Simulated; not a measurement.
# Cl4Pd2, BLYP: a self-consistent calculation at fixed positions

Program: an electronic-structure code (development build), plane waves with its own PAW datasets. The cell is a known structure type with other elements put in, at an estimated volume. It was generated, and needn't be a real material.

## Input

Lengths are in Å, energies in eV and positions fractional. Keys for the starting density, mixing and convergence are left out.

```yaml
crystal:
  lattice:
    - [3.935023, 0.0, 0.0]
    - [0.0, 3.935023, 0.0]
    - [0.0, 0.0, 8.059458]
  atoms:
    - { symbol: Cl, position: [0.0, 0.5, 0.33] }
    - { symbol: Cl, position: [0.5, 0.0, 0.67] }
    - { symbol: Cl, position: [0.0, 0.0, 0.0] }
    - { symbol: Cl, position: [0.5, 0.5, 0.0] }
    - { symbol: Pd, position: [0.0, 0.5, 0.735] }
    - { symbol: Pd, position: [0.5, 0.0, 0.265] }
kpoints:
  mp_grid: { grid: [5, 5, 3], shift: [0.5, 0.5, 0.0] }
magnetization:
  spin_polarized: false
scf:
  occupations: { method: fermi_dirac }
  lower_state_search: "off"
hamiltonian:
  pseudopotentials: { kind: paw }
  xc: blyp
basis:
  ecutwfc: 420
```

## Result

- Free energy: -18311.7897 eV per cell, -3051.9649 eV per atom (its zero depends on the PAW datasets)
- Energy extrapolated to zero smearing: -18311.6102 eV per cell
- Valence electrons: 64
- k-points at the start of the run: 12
- Spin: not polarised

Electrons near each atom are the smooth valence density's integral over a sphere (radii in Å: Cl 1.28, Pd 1.40). The spheres may overlap, only waves up to 11 Å⁻¹ are summed, and the values aren't ionic charges.

| Atom | Electrons |
|---|---|
| Cl 1 | 6.10 |
| Cl 2 | 6.10 |
| Cl 3 | 6.07 |
| Cl 4 | 6.07 |
| Pd 5 | 16.78 |
| Pd 6 | 16.78 |

Long-wave Fourier components of the smooth valence density, as its integral over the cell times exp(-iG·r), in electrons:

| h k l | d, Å | Re | Im |
|---|---|---|---|
| 0 0 1 | 8.059 | 3.36 | 0.00 |
| 0 0 2 | 4.030 | -22.9 | 0.00 |
| 0 1 1 | 3.536 | 0.00 | -18.3 |
| 0 1 -1 | 3.536 | 0.00 | 18.3 |
| 1 0 1 | 3.536 | 0.00 | 18.3 |
| 1 0 -1 | 3.536 | 0.00 | -18.3 |
| 0 1 2 | 2.815 | 0.00 | -1.21 |
| 0 1 -2 | 2.815 | 0.00 | 1.21 |
| 1 0 2 | 2.815 | 0.00 | 1.21 |
| 1 0 -2 | 2.815 | 0.00 | -1.21 |
| 1 1 0 | 2.783 | -21.9 | 0.00 |
| 1 -1 0 | 2.783 | -21.9 | 0.00 |
| 0 0 3 | 2.687 | 17.3 | 0.00 |
| 1 1 1 | 2.630 | 10.3 | 0.00 |

This state isn't known to be the ground state.
